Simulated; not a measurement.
# Y2S2O5Ti2, r2SCAN +U: a self-consistent calculation at fixed positions

Program: an electronic-structure code (development build), plane waves with its own PAW datasets. The cell is a slab in vacuum. It was generated, and needn't be a real material.

## Input

Lengths are in Å, energies in eV and positions fractional. Keys for the starting density, mixing and convergence are left out.

```yaml
crystal:
  lattice:
    - [11.612112, 0.0, 0.0]
    - [0.699459, -3.942966, 0.0]
    - [0.0, 0.0, 20.176525]
  atoms:
    - { symbol: "Y", position: [0.695271, 0.176586, 0.5365694] }
    - { symbol: "Y", position: [0.355375, 0.814546, 0.47096318] }
    - { symbol: S, position: [0.618545, 0.690308, 0.44714989] }
    - { symbol: S, position: [0.439685, 0.311914, 0.55460294] }
    - { symbol: O, position: [0.815853, 0.592295, 0.52477708] }
    - { symbol: O, position: [0.814472, 0.033761, 0.42128166] }
    - { symbol: O, position: [0.211449, 0.402582, 0.47755094] }
    - { symbol: O, position: [0.249728, 0.881784, 0.56790165] }
    - { symbol: Ti, position: [0.832796, 0.580719, 0.43056707] }
    - { symbol: Ti, position: [0.206891, 0.402405, 0.5672228] }
    - { symbol: O, position: [0.043763, 0.464635, 0.57871834] }
kpoints:
  mp_grid: { grid: [2, 5, 1], shift: [0.0, 0.0, 0.0] }
magnetization:
  spin_polarized: false
scf:
  occupations: { method: fermi_dirac, width: 0.0429 }
  lower_state_search: "off"
hamiltonian:
  pseudopotentials: { kind: paw }
  xc: r2scan
  hubbard:
    projectors: all-electron-ortho-atomic
    sites: [{ species: Ti, l: d, u_eff: 2.65 }]
efield:
  axis: 3
  dipole_correction: true
basis:
  ecutwfc: 500
```

## Result

- Free energy: -17387.9398 eV per cell, -1580.7218 eV per atom (its zero depends on the PAW datasets)
- Energy extrapolated to zero smearing: -17387.9204 eV per cell
- Valence electrons: 88
- k-points at the start of the run: 6
- Spin: not polarised

Electrons near each atom are the smooth valence density's integral over a sphere (radii in Å: Y 1.40, S 1.32, O 0.95, Ti 1.40). The spheres may overlap, only waves up to 11 Å⁻¹ are summed, and the values aren't ionic charges.

| Atom | Electrons |
|---|---|
| Y 1 | 8.66 |
| Y 2 | 8.74 |
| S 3 | 5.35 |
| S 4 | 5.35 |
| O 5 | 5.63 |
| O 6 | 5.69 |
| O 7 | 5.67 |
| O 8 | 5.69 |
| Ti 9 | 11.26 |
| Ti 10 | 11.52 |
| O 11 | 5.50 |

Eigenvalues of the Hubbard occupation matrices (for one spin):

- Ti 9 3d: 0.14 0.16 0.22 0.28 0.31
- Ti 10 3d: 0.13 0.19 0.21 0.26 0.31

Long-wave Fourier components of the smooth valence density, as its integral over the cell times exp(-iG·r), in electrons:

| h k l | d, Å | Re | Im |
|---|---|---|---|
| 0 0 1 | 20.177 | -81.5 | 3.13 |
| 1 0 0 | 11.434 | 1.46 | -0.42 |
| 0 0 2 | 10.088 | 63.8 | -5.60 |
| 1 0 1 | 9.947 | 10.7 | 1.32 |
| 1 0 -1 | 9.947 | -11.8 | -0.24 |
| 1 0 2 | 7.565 | -21.0 | -2.18 |
| 1 0 -2 | 7.565 | 17.2 | 0.54 |
| 0 0 3 | 6.726 | -39.5 | 6.96 |
| 1 0 3 | 5.797 | 26.2 | 2.72 |
| 1 0 -3 | 5.797 | -16.3 | -0.54 |
| 2 0 0 | 5.717 | -31.1 | 7.03 |
| 2 0 1 | 5.500 | 36.8 | -5.65 |
| 2 0 -1 | 5.500 | 21.8 | -7.52 |
| 0 0 4 | 5.044 | 14.5 | -7.02 |

This state isn't known to be the ground state.
